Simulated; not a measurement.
# CsEuCl3, a composed functional: a self-consistent calculation at fixed positions

Program: an electronic-structure code (development build), plane waves with its own PAW datasets. The cell matches entry 2101581 of the Crystallography Open Database, at 1.006 times its volume per atom.

## Input

Lengths are in Å, energies in eV and positions fractional. Keys for the starting density, mixing and convergence are left out.

```yaml
crystal:
  lattice:
    - [5.600114, 0.0, 0.0]
    - [0.0, 5.600114, 0.0]
    - [0.0, 0.0, 5.631181]
  atoms:
    - { symbol: Cs, position: [0.0, 0.0, 0.0] }
    - { symbol: Eu, position: [0.5, 0.5, 0.512] }
    - { symbol: Cl, position: [0.5, 0.5, 0.974] }
    - { symbol: Cl, position: [0.0, 0.5, 0.5] }
    - { symbol: Cl, position: [0.5, 0.0, 0.5] }
kpoints:
  mp_grid: { grid: [2, 2, 2], shift: [0, 0, 0] }
magnetization:
  spin_polarized: false
scf:
  occupations: { method: fermi_dirac, width: 0.0908 }
hamiltonian:
  pseudopotentials: { kind: paw }
  xc: { preset: r2scan0, exx: 0.291 }
basis:
  ecutwfc: 500
```

## Result

The hybrid ran on the mesh above. Its free energy and density were then corrected to a 3×3×3 mesh, by adding the change that an r2SCAN run showed between the two meshes.

- Free energy: -17716.4346 eV per cell, -3543.2869 eV per atom (its zero depends on the PAW datasets)
- Valence electrons: 47
- Spin: not polarised

Electrons near each atom are the smooth valence density's integral over a sphere (radii in Å: Cs 1.40, Eu 1.40, Cl 1.28). The spheres may overlap, only waves up to 11 Å⁻¹ are summed, and the values aren't ionic charges.

| Atom | Electrons |
|---|---|
| Cs 1 | 6.66 |
| Eu 2 | 14.67 |
| Cl 3 | 6.28 |
| Cl 4 | 6.26 |
| Cl 5 | 6.26 |

Long-wave Fourier components of the smooth valence density, as its integral over the cell times exp(-iG·r), in electrons:

| h k l | d, Å | Re | Im |
|---|---|---|---|
| 0 0 1 | 5.631 | -13.5 | 2.03 |
| 0 1 0 | 5.600 | -13.4 | -0.02 |
| 1 0 0 | 5.600 | -13.4 | 0.01 |
| 0 1 1 | 3.971 | 11.5 | -1.69 |
| 0 1 -1 | 3.971 | 11.5 | 1.72 |
| 1 0 1 | 3.971 | 11.5 | -1.71 |
| 1 0 -1 | 3.971 | 11.5 | 1.70 |
| 1 1 0 | 3.960 | 11.5 | 0.01 |
| 1 -1 0 | 3.960 | 11.5 | -0.02 |
| 1 1 1 | 3.239 | 4.93 | 1.44 |
| 1 1 -1 | 3.239 | 4.93 | -1.46 |
| 1 -1 1 | 3.239 | 4.92 | 1.44 |
| 1 -1 -1 | 3.239 | 4.93 | -1.42 |
| 0 0 2 | 2.816 | 21.2 | -0.31 |

A later search on this cell and these settings reached a lower state, so the state above isn't the ground state.
